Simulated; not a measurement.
# NaInNi4, LDA with spin-orbit coupling: a self-consistent calculation at fixed positions

Program: an electronic-structure code (development build), plane waves with its own PAW datasets. The cell is a known structure type with other elements put in, at an estimated volume. It was generated, and needn't be a real material.

## Input

Lengths are in Å, energies in eV and positions fractional. Keys for the starting density, mixing and convergence are left out.

```yaml
crystal:
  lattice:
    - [0.0, 3.421086, 3.421086]
    - [3.421086, 0.0, 3.421086]
    - [3.421086, 3.421086, 0.0]
  atoms:
    - { symbol: Na, position: [0.75, 0.75, 0.75] }
    - { symbol: In, position: [0.0, 0.0, 0.0] }
    - { symbol: Ni, position: [0.37437, 0.37437, 0.37437], spin: 2, spin_axis: [0.70711, 0.70711, 0.0] }
    - { symbol: Ni, position: [0.87689, 0.37437, 0.37437], spin: 2, spin_axis: [0.70711, 0.70711, 0.0] }
    - { symbol: Ni, position: [0.37437, 0.37437, 0.87689], spin: 2, spin_axis: [0.70711, 0.70711, 0.0] }
    - { symbol: Ni, position: [0.37437, 0.87689, 0.37437], spin: 2, spin_axis: [0.70711, 0.70711, 0.0] }
kpoints:
  mp_grid: { grid: [5, 5, 5], shift: [0.0, 0.0, 0.0] }
magnetization:
  noncollinear: true
  spin_orbit: true
scf:
  occupations: { method: fermi_dirac }
hamiltonian:
  pseudopotentials: { kind: paw_fr }
  xc: lda
basis:
  ecutwfc: 420
```

## Result

- Free energy: -30020.1990 eV per cell, -5003.3665 eV per atom (its zero depends on the PAW datasets)
- Energy extrapolated to zero smearing: -30020.0708 eV per cell
- Valence electrons: 94
- k-points at the start of the run: 45
- Spin: spinor wavefunctions, with every site's spin moment under 0.01 μB

Electrons near each atom are the smooth valence density's integral over a sphere (radii in Å: Na 1.40, In 1.40, Ni 1.38). The spheres may overlap, only waves up to 11 Å⁻¹ are summed, and the values aren't ionic charges.

| Atom | Electrons |
|---|---|
| Na 1 | 8.70 |
| In 2 | 11.61 |
| Ni 3 | 17.86 |
| Ni 4 | 17.86 |
| Ni 5 | 17.86 |
| Ni 6 | 17.86 |

Long-wave Fourier components of the smooth valence density, as its integral over the cell times exp(-iG·r), in electrons:

| h k l | d, Å | Re | Im |
|---|---|---|---|
| 0 0 1 | 3.950 | -12.0 | -14.3 |
| 0 1 0 | 3.950 | -12.0 | -14.3 |
| 1 0 0 | 3.950 | -12.0 | -14.3 |
| 1 1 1 | 3.950 | -12.0 | 14.3 |
| 0 1 1 | 3.421 | 0.91 | 0.00 |
| 1 0 1 | 3.421 | 0.91 | 0.00 |
| 1 1 0 | 3.421 | 0.91 | 0.00 |
| 0 1 -1 | 2.419 | 12.0 | 0.00 |
| 1 0 -1 | 2.419 | 12.0 | 0.00 |
| 1 1 2 | 2.419 | 12.0 | 0.00 |
| 1 2 1 | 2.419 | 12.0 | 0.00 |
| 1 -1 0 | 2.419 | 12.0 | 0.00 |
| 2 1 1 | 2.419 | 12.0 | 0.00 |
| 0 1 2 | 2.063 | 20.1 | -20.5 |

This state isn't known to be the ground state.
